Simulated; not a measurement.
# Ca2Ti2Bi4, r2SCAN: a self-consistent calculation at fixed positions

Program: an electronic-structure code (development build), plane waves with its own PAW datasets. The cell is a known structure type with other elements put in, at an estimated volume. It was generated, and needn't be a real material.

## Input

Lengths are in Å, energies in eV and positions fractional. Keys for the starting density, mixing and convergence are left out.

```yaml
crystal:
  lattice:
    - [4.47662429, 0.0, 0.0]
    - [0.0, 4.47662429, 0.0]
    - [0.0, 0.0, 11.02244297]
  atoms:
    - { symbol: Ca, position: [0.0, 0.5, 0.724] }
    - { symbol: Ca, position: [0.5, 0.0, 0.276] }
    - { symbol: Ti, position: [0.0, 0.0, 0.0] }
    - { symbol: Ti, position: [0.5, 0.5, 0.0] }
    - { symbol: Bi, position: [0.0, 0.0, 0.5] }
    - { symbol: Bi, position: [0.5, 0.5, 0.5] }
    - { symbol: Bi, position: [0.0, 0.5, 0.1615] }
    - { symbol: Bi, position: [0.5, 0.0, 0.8385] }
kpoints:
  mp_grid: { grid: [4, 4, 2], shift: [0.5, 0.5, 0.0] }
magnetization:
  spin_polarized: false
scf:
  occupations: { method: fermi_dirac, width: 0.134 }
  lower_state_search: "off"
hamiltonian:
  pseudopotentials: { kind: paw }
  xc: r2scan
basis:
  ecutwfc: 500
```

## Result

- Free energy: -58300.4333 eV per cell, -7287.5542 eV per atom (its zero depends on the PAW datasets)
- Energy extrapolated to zero smearing: -58300.2623 eV per cell
- Valence electrons: 104
- k-points at the start of the run: 6
- Spin: not polarised

Electrons near each atom are the smooth valence density's integral over a sphere (radii in Å: Ca 1.40, Ti 1.40, Bi 1.40). The spheres may overlap, only waves up to 11 Å⁻¹ are summed, and the values aren't ionic charges.

| Atom | Electrons |
|---|---|
| Ca 1 | 8.39 |
| Ca 2 | 8.39 |
| Ti 3 | 10.71 |
| Ti 4 | 10.71 |
| Bi 5 | 12.93 |
| Bi 6 | 12.93 |
| Bi 7 | 13.09 |
| Bi 8 | 13.09 |

Long-wave Fourier components of the smooth valence density, as its integral over the cell times exp(-iG·r), in electrons:

| h k l | d, Å | Re | Im |
|---|---|---|---|
| 0 0 1 | 11.022 | 6.48 | 0.00 |
| 0 0 2 | 5.511 | 18.6 | 0.00 |
| 0 1 1 | 4.148 | 0.00 | 4.09 |
| 0 1 -1 | 4.148 | 0.00 | -4.09 |
| 1 0 1 | 4.148 | 0.00 | -4.09 |
| 1 0 -1 | 4.148 | 0.00 | 4.09 |
| 0 0 3 | 3.674 | -15.2 | 0.00 |
| 0 1 2 | 3.475 | 0.00 | 20.4 |
| 0 1 -2 | 3.475 | 0.00 | -20.4 |
| 1 0 2 | 3.475 | 0.00 | -20.4 |
| 1 0 -2 | 3.475 | 0.00 | 20.4 |
| 1 1 0 | 3.166 | 3.38 | 0.00 |
| 1 -1 0 | 3.166 | 3.38 | 0.00 |
| 1 1 1 | 3.042 | -8.25 | 0.00 |

This state isn't known to be the ground state.
